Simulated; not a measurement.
# La2In2Se4O2, r2SCAN: a self-consistent calculation at fixed positions

Program: an electronic-structure code (development build), plane waves with its own PAW datasets. The cell is a known structure type with other elements put in, at an estimated volume. It was generated, and needn't be a real material.

## Input

Lengths are in Å, energies in eV and positions fractional. Keys for the starting density, mixing and convergence are left out.

```yaml
crystal:
  lattice:
    - [4.146149, 0.0, 0.0]
    - [0.0, 4.157983, 0.0]
    - [0.0, 0.0, 12.932204]
  atoms:
    - { symbol: La, position: [0.25, 0.25, 0.09813] }
    - { symbol: La, position: [0.75, 0.75, 0.90187] }
    - { symbol: In, position: [0.25, 0.25, 0.60748] }
    - { symbol: In, position: [0.75, 0.75, 0.39252] }
    - { symbol: Se, position: [0.25, 0.25, 0.4112] }
    - { symbol: Se, position: [0.75, 0.75, 0.5888] }
    - { symbol: Se, position: [0.25, 0.25, 0.7907] }
    - { symbol: Se, position: [0.75, 0.75, 0.2093] }
    - { symbol: O, position: [0.75, 0.25, 0.0] }
    - { symbol: O, position: [0.25, 0.75, 0.0] }
kpoints:
  mp_grid: { grid: [4, 4, 2], shift: [0.0, 0.5, 0.0] }
magnetization:
  spin_polarized: false
scf:
  occupations: { method: fermi_dirac }
  lower_state_search: "off"
hamiltonian:
  pseudopotentials: { kind: paw }
  xc: r2scan
basis:
  ecutwfc: 500
```

## Result

- Free energy: -46817.5689 eV per cell, -4681.7569 eV per atom (its zero depends on the PAW datasets)
- Energy extrapolated to zero smearing: -46817.5688 eV per cell
- Valence electrons: 124
- k-points at the start of the run: 12
- Spin: not polarised

Electrons near each atom are the smooth valence density's integral over a sphere (radii in Å: La 1.40, In 1.40, Se 1.40, O 0.95). The spheres may overlap, only waves up to 11 Å⁻¹ are summed, and the values aren't ionic charges.

| Atom | Electrons |
|---|---|
| La 1 | 8.16 |
| La 2 | 8.16 |
| In 3 | 11.49 |
| In 4 | 11.49 |
| Se 5 | 15.13 |
| Se 6 | 15.13 |
| Se 7 | 15.20 |
| Se 8 | 15.20 |
| O 9 | 5.70 |
| O 10 | 5.70 |

Long-wave Fourier components of the smooth valence density, as its integral over the cell times exp(-iG·r), in electrons:

| h k l | d, Å | Re | Im |
|---|---|---|---|
| 0 0 1 | 12.932 | -9.41 | 0.00 |
| 0 0 2 | 6.466 | 9.33 | 0.00 |
| 0 0 3 | 4.311 | 0.08 | 0.00 |
| 0 1 1 | 3.958 | 15.9 | 0.00 |
| 0 1 -1 | 3.958 | -15.9 | 0.00 |
| 1 0 1 | 3.948 | 15.9 | 0.00 |
| 1 0 -1 | 3.948 | -15.9 | 0.00 |
| 0 1 2 | 3.497 | 7.18 | 0.00 |
| 0 1 -2 | 3.497 | -7.18 | 0.00 |
| 1 0 2 | 3.490 | 7.19 | 0.00 |
| 1 0 -2 | 3.490 | -7.19 | 0.00 |
| 0 0 4 | 3.233 | -13.8 | 0.00 |
| 0 1 3 | 2.993 | -31.9 | 0.00 |
| 0 1 -3 | 2.993 | 31.9 | 0.00 |

This state isn't known to be the ground state.
